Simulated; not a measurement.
# Mo4Se8Sb, PBE: a self-consistent calculation at fixed positions

Program: an electronic-structure code (development build), plane waves with its own PAW datasets. The cell is a slab in vacuum. It was generated, and needn't be a real material.

## Input

Lengths are in Å, energies in eV and positions fractional. Keys for the starting density, mixing and convergence are left out.

```yaml
crystal:
  lattice:
    - [7.464395, 0.0, 0.0]
    - [-3.516744, -6.388376, 0.0]
    - [0.0, 0.0, 21.76100178]
  atoms:
    - { symbol: Mo, position: [0.873573, 0.743976, 0.39060702] }
    - { symbol: Mo, position: [0.880437, 0.1199, 0.39718242] }
    - { symbol: Mo, position: [0.680585, 0.326553, 0.55432919] }
    - { symbol: Mo, position: [0.294155, 0.153354, 0.39336527] }
    - { symbol: Se, position: [0.893876, 0.692002, 0.59906047] }
    - { symbol: Se, position: [0.881273, 0.160649, 0.60052403] }
    - { symbol: Se, position: [0.030267, 0.009057, 0.47803747] }
    - { symbol: Se, position: [0.322057, 0.145815, 0.59578496] }
    - { symbol: Se, position: [0.555788, 0.041257, 0.45864024] }
    - { symbol: Se, position: [0.529067, 0.474261, 0.46145854] }
    - { symbol: Se, position: [0.380083, 0.667998, 0.60939298] }
    - { symbol: Se, position: [0.983485, 0.478817, 0.45623161] }
    - { symbol: Sb, position: [0.362464, 0.677738, 0.4937883] }
kpoints:
  mp_grid: { grid: [3, 3, 1], shift: [0.5, 0.5, 0.0] }
magnetization:
  spin_polarized: false
scf:
  occupations: { method: fermi_dirac }
  lower_state_search: "off"
hamiltonian:
  pseudopotentials: { kind: paw }
  xc: pbe
efield:
  axis: 3
  dipole_correction: true
basis:
  ecutwfc: 420
```

## Result

- Free energy: -70051.2045 eV per cell, -5388.5542 eV per atom (its zero depends on the PAW datasets)
- Energy extrapolated to zero smearing: -70050.9233 eV per cell
- Valence electrons: 199
- k-points at the start of the run: 5
- Spin: not polarised

Electrons near each atom are the smooth valence density's integral over a sphere (radii in Å: Mo 1.40, Se 1.40, Sb 1.40). The spheres may overlap, only waves up to 11 Å⁻¹ are summed, and the values aren't ionic charges.

| Atom | Electrons |
|---|---|
| Mo 1 | 12.33 |
| Mo 2 | 12.52 |
| Mo 3 | 12.37 |
| Mo 4 | 12.35 |
| Se 5 | 14.75 |
| Se 6 | 14.75 |
| Se 7 | 15.10 |
| Se 8 | 14.79 |
| Se 9 | 15.14 |
| Se 10 | 15.12 |
| Se 11 | 14.75 |
| Se 12 | 15.00 |
| Sb 13 | 13.26 |

Long-wave Fourier components of the smooth valence density, as its integral over the cell times exp(-iG·r), in electrons:

| h k l | d, Å | Re | Im |
|---|---|---|---|
| 0 0 1 | 21.761 | -173 | 1.79 |
| 0 0 2 | 10.880 | 107 | -0.50 |
| 0 0 3 | 7.254 | -29.8 | -6.19 |
| 1 0 0 | 6.539 | 6.56 | 8.49 |
| 0 1 0 | 6.388 | 8.15 | -11.4 |
| 1 -1 0 | 6.350 | 8.15 | -7.14 |
| 1 0 1 | 6.262 | 0.29 | -13.7 |
| 1 0 -1 | 6.262 | -6.95 | -1.02 |
| 0 1 1 | 6.130 | -8.73 | 3.26 |
| 0 1 -1 | 6.130 | -1.52 | 17.6 |
| 1 -1 1 | 6.096 | -7.83 | -1.88 |
| 1 -1 -1 | 6.096 | -1.46 | 13.9 |
| 1 0 2 | 5.605 | -9.56 | 13.4 |
| 1 0 -2 | 5.605 | 0.34 | -4.78 |

This state isn't known to be the ground state.
